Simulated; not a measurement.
# Tl6Bi2O2, PBE: a self-consistent calculation at fixed positions

Program: an electronic-structure code (development build), plane waves with its own PAW datasets. The cell is a known structure type with other elements put in, then strained and with its atoms displaced. It was generated, and needn't be a real material.

## Input

Lengths are in Å, energies in eV and positions fractional. Keys for the starting density, mixing and convergence are left out.

```yaml
crystal:
  lattice:
    - [3.409961, 5.921098, 0.059697]
    - [-3.595199, 6.028046, 0.072468]
    - [-0.011365, 0.067905, 6.249455]
  atoms:
    - { symbol: Tl, position: [0.148345, 0.179204, 0.275884] }
    - { symbol: Tl, position: [0.821133, 0.330323, 0.795238] }
    - { symbol: Tl, position: [0.67894, 0.17751, 0.263041] }
    - { symbol: Tl, position: [0.823919, 0.880605, 0.705028] }
    - { symbol: Tl, position: [0.153874, 0.694603, 0.2482] }
    - { symbol: Tl, position: [0.283619, 0.882077, 0.769175] }
    - { symbol: Bi, position: [0.659848, 0.654213, 0.284736] }
    - { symbol: Bi, position: [0.340776, 0.358504, 0.73478] }
    - { symbol: O, position: [0.005434, 0.966459, 0.985951] }
    - { symbol: O, position: [0.991496, 0.03454, 0.471276] }
kpoints:
  mp_grid: { grid: [3, 3, 3], shift: [0.5, 0.5, 0.5] }
magnetization:
  spin_polarized: false
scf:
  occupations: { method: fermi_dirac }
  lower_state_search: "off"
hamiltonian:
  pseudopotentials: { kind: paw }
  xc: pbe
basis:
  ecutwfc: 420
```

## Result

- Free energy: -94589.0809 eV per cell, -9458.9081 eV per atom (its zero depends on the PAW datasets)
- Energy extrapolated to zero smearing: -94589.0074 eV per cell
- Valence electrons: 120
- k-points at the start of the run: 14
- Spin: not polarised

Electrons near each atom are the smooth valence density's integral over a sphere (radii in Å: Tl 1.40, Bi 1.40, O 0.95). The spheres may overlap, only waves up to 11 Å⁻¹ are summed, and the values aren't ionic charges.

| Atom | Electrons |
|---|---|
| Tl 1 | 11.31 |
| Tl 2 | 11.23 |
| Tl 3 | 11.27 |
| Tl 4 | 11.27 |
| Tl 5 | 11.24 |
| Tl 6 | 11.31 |
| Bi 7 | 12.73 |
| Bi 8 | 12.73 |
| O 9 | 5.60 |
| O 10 | 5.63 |

Long-wave Fourier components of the smooth valence density, as its integral over the cell times exp(-iG·r), in electrons:

| h k l | d, Å | Re | Im |
|---|---|---|---|
| 0 0 1 | 6.248 | -5.08 | -1.06 |
| 0 1 0 | 6.123 | 12.5 | -3.56 |
| 1 1 0 | 5.971 | 18.8 | 0.44 |
| 1 0 0 | 5.961 | 12.9 | 1.14 |
| 0 1 1 | 4.404 | 2.77 | 2.87 |
| 1 1 1 | 4.365 | -2.06 | -1.09 |
| 0 1 -1 | 4.343 | -5.39 | -3.07 |
| 1 0 1 | 4.331 | 5.12 | -3.63 |
| 1 0 -1 | 4.296 | -2.93 | -0.69 |
| 1 1 -1 | 4.271 | 10.7 | -2.56 |
| 1 2 0 | 3.507 | 11.4 | 0.18 |
| 1 -1 0 | 3.501 | 12.7 | -1.89 |
| 2 1 0 | 3.416 | 12.0 | 0.13 |
| 0 0 2 | 3.124 | -47.0 | 9.28 |

This state isn't known to be the ground state.
